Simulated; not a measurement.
# KH5, a composed functional: a self-consistent calculation at fixed positions

Program: an electronic-structure code (development build), plane waves with its own PAW datasets. The system is an isolated atom, molecule or cluster in a periodic box.

## Input

Lengths are in Å, energies in eV and positions fractional. Keys for the starting density, mixing and convergence are left out.

```yaml
crystal:
  lattice:
    - [12.285795, 0.0, 0.0]
    - [0.0, 12.285795, 0.0]
    - [0.0, 0.0, 12.285795]
  atoms:
    - { symbol: K, position: [0.5, 0.5, 0.5] }
    - { symbol: H, position: [0.682315753, 0.5, 0.5] }
    - { symbol: H, position: [0.408842123, 0.657890074, 0.5] }
    - { symbol: H, position: [0.408842123, 0.342109926, 0.5] }
    - { symbol: H, position: [0.5, 0.5, 0.682315753] }
    - { symbol: H, position: [0.5, 0.5, 0.317684247] }
kpoints:
  mp_grid: { grid: [1, 1, 1], shift: [0, 0, 0] }
magnetization:
  spin_polarized: false
scf:
  occupations: { method: fermi_dirac }
hamiltonian:
  pseudopotentials: { kind: paw }
  xc: { exchange: pbe, correlation: pbe, exx: { coeff: 0.245 } }
basis:
  ecutwfc: 420
```

## Result

- Free energy: -1603.3377 eV per cell, -267.2230 eV per atom (its zero depends on the PAW datasets)
- Valence electrons: 14
- k-points at the start of the run: 1
- Spin: not polarised

Electrons near each atom are the smooth valence density's integral over a sphere (radii in Å: K 1.40, H 0.66). The spheres may overlap, only waves up to 11 Å⁻¹ are summed, and the values aren't ionic charges.

| Atom | Electrons |
|---|---|
| K 1 | 7.93 |
| H 2 | 0.48 |
| H 3 | 0.47 |
| H 4 | 0.47 |
| H 5 | 0.46 |
| H 6 | 0.46 |

Long-wave Fourier components of the smooth valence density, as its integral over the cell times exp(-iG·r), in electrons:

| h k l | d, Å | Re | Im |
|---|---|---|---|
| 0 0 1 | 12.286 | -12.3 | 0.00 |
| 0 1 0 | 12.286 | -12.5 | 0.00 |
| 1 0 0 | 12.286 | -12.5 | -0.15 |
| 0 1 1 | 8.687 | 10.9 | 0.00 |
| 0 1 -1 | 8.687 | 10.9 | 0.00 |
| 1 0 1 | 8.687 | 10.9 | 0.15 |
| 1 0 -1 | 8.687 | 10.9 | 0.15 |
| 1 1 0 | 8.687 | 11.2 | -0.36 |
| 1 -1 0 | 8.687 | 11.2 | -0.36 |
| 1 1 1 | 7.093 | -9.72 | 0.34 |
| 1 1 -1 | 7.093 | -9.72 | 0.34 |
| 1 -1 1 | 7.093 | -9.72 | 0.34 |
| 1 -1 -1 | 7.093 | -9.72 | 0.34 |
| 0 0 2 | 6.143 | 9.02 | 0.00 |

A later search on this cell and these settings reached a state 60 meV per atom lower, so the state above isn't the ground state.
